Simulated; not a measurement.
# TbMg, PBE +U: a self-consistent calculation at fixed positions

Program: an electronic-structure code (development build), plane waves with its own PAW datasets. The cell is a slab in vacuum. It was generated, and needn't be a real material.

## Input

Lengths are in Å, energies in eV and positions fractional. Keys for the starting density, mixing and convergence are left out.

```yaml
crystal:
  lattice:
    - [3.737823, 0.0, 0.0]
    - [-0.037525, -3.662147, 0.0]
    - [0.0, 0.0, 13.44346]
  atoms:
    - { symbol: Tb, position: [0.439198, 0.518171, 0.198825] }
    - { symbol: Mg, position: [0.961073, 0.001959, 0.070866] }
kpoints:
  mp_grid: { grid: [5, 5, 1], shift: [0.0, 0.5, 0.0] }
magnetization:
  spin_polarized: true
scf:
  occupations: { method: fermi_dirac, width: 0.0262 }
hamiltonian:
  pseudopotentials: { kind: paw }
  xc: pbe
  hubbard:
    projectors: all-electron-ortho-atomic
    sites: [{ species: Tb, l: f, u_eff: 4.99 }]
basis:
  ecutwfc: 420
```

## Result

- Free energy: -11865.7328 eV per cell, -5932.8664 eV per atom (its zero depends on the PAW datasets)
- Energy extrapolated to zero smearing: -11865.7317 eV per cell
- Valence electrons: 29
- k-points at the start of the run: 13
- Spin: collinear
- Total spin moment of the cell: about 7.0 μB

Electrons near each atom are the smooth valence density's integral over a sphere (radii in Å: Tb 1.40, Mg 1.40). The spheres may overlap, only waves up to 11 Å⁻¹ are summed, and the values aren't ionic charges. The spin moments are the program's own, from other spheres that don't overlap.

| Atom | Electrons | Spin moment, μB |
|---|---|---|
| Tb 1 | 16.65 | 6.36 |
| Mg 2 | 8.89 | 0.06 |

Eigenvalues of the Hubbard occupation matrices (spin up; spin down):

- Tb 1 4f: 1.00 1.00 1.00 1.00 1.00 1.00 1.00; 0.00 0.00 0.00 0.00 0.00 0.00 1.00

Long-wave Fourier components of the smooth valence density, as its integral over the cell times exp(-iG·r), in electrons:

| h k l | d, Å | Re | Im |
|---|---|---|---|
| 0 0 1 | 13.444 | 14.7 | -21.6 |
| 0 0 2 | 6.722 | -7.69 | -17.3 |
| 0 0 3 | 4.481 | -10.3 | 0.20 |
| 1 0 0 | 3.738 | -4.70 | -3.03 |
| 0 1 0 | 3.662 | -5.19 | 1.38 |
| 1 0 1 | 3.601 | -0.96 | 8.14 |
| 1 0 -1 | 3.601 | 6.49 | -7.95 |
| 0 1 1 | 3.533 | 4.06 | 9.00 |
| 0 1 -1 | 3.533 | 1.41 | -8.23 |
| 0 0 4 | 3.361 | 1.85 | 4.75 |
| 1 0 2 | 3.267 | 12.0 | 5.93 |
| 1 0 -2 | 3.267 | 14.7 | 3.43 |
| 0 1 2 | 3.216 | 14.7 | 0.35 |
| 0 1 -2 | 3.216 | 13.2 | -2.63 |

This state isn't known to be the ground state. An open f shell has many self-consistent states, and a run often ends in a higher one.
